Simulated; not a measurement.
# PNiHf, a composed functional: a self-consistent calculation at fixed positions

Program: an electronic-structure code (development build), plane waves with its own PAW datasets. The cell is a known structure type with other elements put in, at an estimated volume. It was generated, and needn't be a real material.

## Input

Lengths are in Å, energies in eV and positions fractional. Keys for the starting density, mixing and convergence are left out.

```yaml
crystal:
  lattice:
    - [1.868243, 3.235892, 0.0]
    - [-1.868243, 3.235892, 0.0]
    - [0.0, 0.0, 6.058636]
  atoms:
    - { symbol: P, position: [0.3333, 0.3334, 0.226], spin: 0.0 }
    - { symbol: Ni, position: [0.3333, 0.3334, 0.631], spin: 2.0 }
    - { symbol: Hf, position: [0.0, 0.0, 0.0], spin: 0.0 }
kpoints:
  mp_grid: { grid: [6, 6, 3], shift: [0, 0, 0] }
magnetization:
  spin_polarized: true
scf:
  occupations: { method: cold, width: 0.1236 }
hamiltonian:
  pseudopotentials: { kind: paw }
  xc: { exchange: pbesol, correlation: pbesol, exx: { coeff: 0.433 } }
basis:
  ecutwfc: 420
```

## Result

- Free energy: -22222.5864 eV per cell, -7407.5288 eV per atom (its zero depends on the PAW datasets)
- Energy extrapolated to zero smearing: -22222.5864 eV per cell
- Valence electrons: 49
- k-points at the start of the run: 34
- Spin: collinear
- Total spin moment of the cell: about 0.9 μB

Electrons near each atom are the smooth valence density's integral over a sphere (radii in Å: P 1.39, Ni 1.38, Hf 1.40). The spheres may overlap, only waves up to 11 Å⁻¹ are summed, and the values aren't ionic charges. The spin moments are the program's own, from other spheres that don't overlap.

| Atom | Electrons | Spin moment, μB |
|---|---|---|
| P 1 | 4.69 | 0.01 |
| Ni 2 | 17.11 | 1.03 |
| Hf 3 | 23.75 | -0.04 |

Long-wave Fourier components of the smooth valence density, as its integral over the cell times exp(-iG·r), in electrons:

| h k l | d, Å | Re | Im |
|---|---|---|---|
| 0 0 1 | 6.059 | 12.3 | 8.24 |
| 1 1 0 | 3.236 | 9.88 | 14.1 |
| 1 0 0 | 3.236 | 9.91 | -14.0 |
| 0 1 0 | 3.236 | 9.90 | -14.0 |
| 0 0 2 | 3.029 | 14.5 | -14.3 |
| 1 0 1 | 2.854 | 28.1 | 3.34 |
| 1 0 -1 | 2.854 | 14.0 | 11.6 |
| 1 1 1 | 2.854 | 13.9 | -11.7 |
| 1 1 -1 | 2.854 | 28.2 | -3.38 |
| 0 1 1 | 2.854 | 28.2 | 3.34 |
| 0 1 -1 | 2.854 | 14.0 | 11.6 |
| 1 0 2 | 2.212 | 4.27 | 6.99 |
| 1 0 -2 | 2.212 | 24.3 | -4.58 |
| 1 1 2 | 2.212 | 24.5 | 4.67 |

This state isn't known to be the ground state.
